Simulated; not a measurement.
# Se4In2Ag2, PBE: a self-consistent calculation at fixed positions

Program: an electronic-structure code (development build), plane waves with its own PAW datasets. The cell is a known structure type with other elements put in, then strained and with its atoms displaced. It was generated, and needn't be a real material.

## Input

Lengths are in Å, energies in eV and positions fractional. Keys for the starting density, mixing and convergence are left out.

```yaml
crystal:
  lattice:
    - [1.931029, 3.349252, 0.01308]
    - [-2.041613, 3.413098, -0.021697]
    - [0.13166, -0.018834, 14.59163]
  atoms:
    - { symbol: Se, position: [0.313038, 0.333069, 0.079099] }
    - { symbol: Se, position: [0.682282, 0.67321, 0.580105] }
    - { symbol: Se, position: [0.32277, 0.343335, 0.4136] }
    - { symbol: Se, position: [0.685611, 0.670544, 0.920219] }
    - { symbol: In, position: [0.999494, 0.965441, 0.002007] }
    - { symbol: In, position: [0.011019, 0.010162, 0.490695] }
    - { symbol: Ag, position: [0.351087, 0.321266, 0.249096] }
    - { symbol: Ag, position: [0.667911, 0.668601, 0.749879] }
kpoints:
  mp_grid: { grid: [5, 5, 2], shift: [0.0, 0.0, 0.5] }
magnetization:
  spin_polarized: false
scf:
  occupations: { method: gaussian, width: 0.0118 }
  lower_state_search: "off"
hamiltonian:
  pseudopotentials: { kind: paw }
  xc: pbe
basis:
  ecutwfc: 420
```

## Result

- Free energy: -48252.9419 eV per cell, -6031.6177 eV per atom (its zero depends on the PAW datasets)
- Energy extrapolated to zero smearing: -48252.9419 eV per cell
- Valence electrons: 128
- k-points at the start of the run: 25
- Spin: not polarised

Electrons near each atom are the smooth valence density's integral over a sphere (radii in Å: Se 1.40, In 1.40, Ag 1.40). The spheres may overlap, only waves up to 11 Å⁻¹ are summed, and the values aren't ionic charges.

| Atom | Electrons |
|---|---|
| Se 1 | 15.32 |
| Se 2 | 15.22 |
| Se 3 | 15.35 |
| Se 4 | 15.32 |
| In 5 | 11.82 |
| In 6 | 11.73 |
| Ag 7 | 18.07 |
| Ag 8 | 18.02 |

Long-wave Fourier components of the smooth valence density, as the integral over the cell of the density times exp(-iG·r), in electrons:

| h k l | d, Å | Re | Im |
|---|---|---|---|
| 0 0 1 | 14.590 | 0.48 | -1.36 |
| 0 0 2 | 7.295 | 18.9 | 1.47 |
| 0 0 3 | 4.863 | 1.86 | -2.09 |
| 0 0 4 | 3.647 | 23.5 | 0.88 |
| 0 1 0 | 3.473 | -19.8 | 1.62 |
| 0 1 -1 | 3.391 | 44.2 | 2.10 |
| 1 1 0 | 3.380 | -24.7 | 2.07 |
| 1 0 0 | 3.376 | -17.4 | 0.47 |
| 0 1 1 | 3.366 | -43.9 | 1.06 |
| 1 0 1 | 3.300 | -42.6 | 1.17 |
| 1 1 -1 | 3.294 | -43.0 | 4.19 |
| 1 1 1 | 3.291 | 40.2 | 0.70 |
| 1 0 -1 | 3.279 | 43.7 | -0.91 |
| 0 1 -2 | 3.156 | 15.6 | 2.67 |

This state isn't known to be the ground state.
